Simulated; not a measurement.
# Cd6In4, r2SCAN: a self-consistent calculation at fixed positions

Program: an electronic-structure code (development build), plane waves with its own PAW datasets. The cell is a known structure type with other elements put in, at an estimated volume. It was generated, and needn't be a real material.

## Input

Lengths are in Å, energies in eV and positions fractional. Keys for the starting density, mixing and convergence are left out.

```yaml
crystal:
  lattice:
    - [6.30407, 0.0, 0.0]
    - [0.0, 6.30407, 0.0]
    - [0.0, 0.0, 6.30407]
  atoms:
    - { symbol: Cd, position: [0.0, 0.5, 0.5] }
    - { symbol: Cd, position: [0.0, 0.5, 0.0] }
    - { symbol: Cd, position: [0.5, 0.0, 0.5] }
    - { symbol: Cd, position: [0.0, 0.0, 0.5] }
    - { symbol: Cd, position: [0.5, 0.0, 0.0] }
    - { symbol: Cd, position: [0.5, 0.5, 0.0] }
    - { symbol: In, position: [0.25, 0.25, 0.25] }
    - { symbol: In, position: [0.25, 0.75, 0.75] }
    - { symbol: In, position: [0.75, 0.75, 0.25] }
    - { symbol: In, position: [0.75, 0.25, 0.75] }
kpoints:
  mp_grid: { grid: [3, 3, 3], shift: [0.0, 0.0, 0.0] }
magnetization:
  spin_polarized: false
scf:
  occupations: { method: fermi_dirac }
  lower_state_search: "off"
hamiltonian:
  pseudopotentials: { kind: paw }
  xc: r2scan
basis:
  ecutwfc: 500
```

## Result

- Free energy: -72052.7231 eV per cell, -7205.2723 eV per atom (its zero depends on the PAW datasets)
- Energy extrapolated to zero smearing: -72052.6029 eV per cell
- Valence electrons: 172
- k-points at the start of the run: 4
- Spin: not polarised

Electrons near each atom are the smooth valence density's integral over a sphere (radii in Å: Cd 1.40, In 1.40). The spheres may overlap, only waves up to 11 Å⁻¹ are summed, and the values aren't ionic charges.

| Atom | Electrons |
|---|---|
| Cd 1 | 18.88 |
| Cd 2 | 18.88 |
| Cd 3 | 18.88 |
| Cd 4 | 18.88 |
| Cd 5 | 18.88 |
| Cd 6 | 18.88 |
| In 7 | 11.67 |
| In 8 | 11.67 |
| In 9 | 11.67 |
| In 10 | 11.67 |

Long-wave Fourier components of the smooth valence density, as its integral over the cell times exp(-iG·r), in electrons:

| h k l | d, Å | Re | Im |
|---|---|---|---|
| 0 1 1 | 4.458 | -32.8 | 0.00 |
| 0 1 -1 | 4.458 | -32.8 | 0.00 |
| 1 0 1 | 4.458 | -32.8 | 0.00 |
| 1 0 -1 | 4.458 | -32.8 | 0.00 |
| 1 1 0 | 4.458 | -32.8 | 0.00 |
| 1 -1 0 | 4.458 | -32.8 | 0.00 |
| 1 1 1 | 3.640 | 0.00 | 35.0 |
| 1 1 -1 | 3.640 | 0.00 | -35.0 |
| 1 -1 1 | 3.640 | 0.00 | -35.0 |
| 1 -1 -1 | 3.640 | 0.00 | 35.0 |
| 0 0 2 | 3.152 | 51.8 | 0.00 |
| 0 2 0 | 3.152 | 51.8 | 0.00 |
| 2 0 0 | 3.152 | 51.8 | 0.00 |
| 1 1 2 | 2.574 | -23.8 | 0.00 |

This state isn't known to be the ground state.
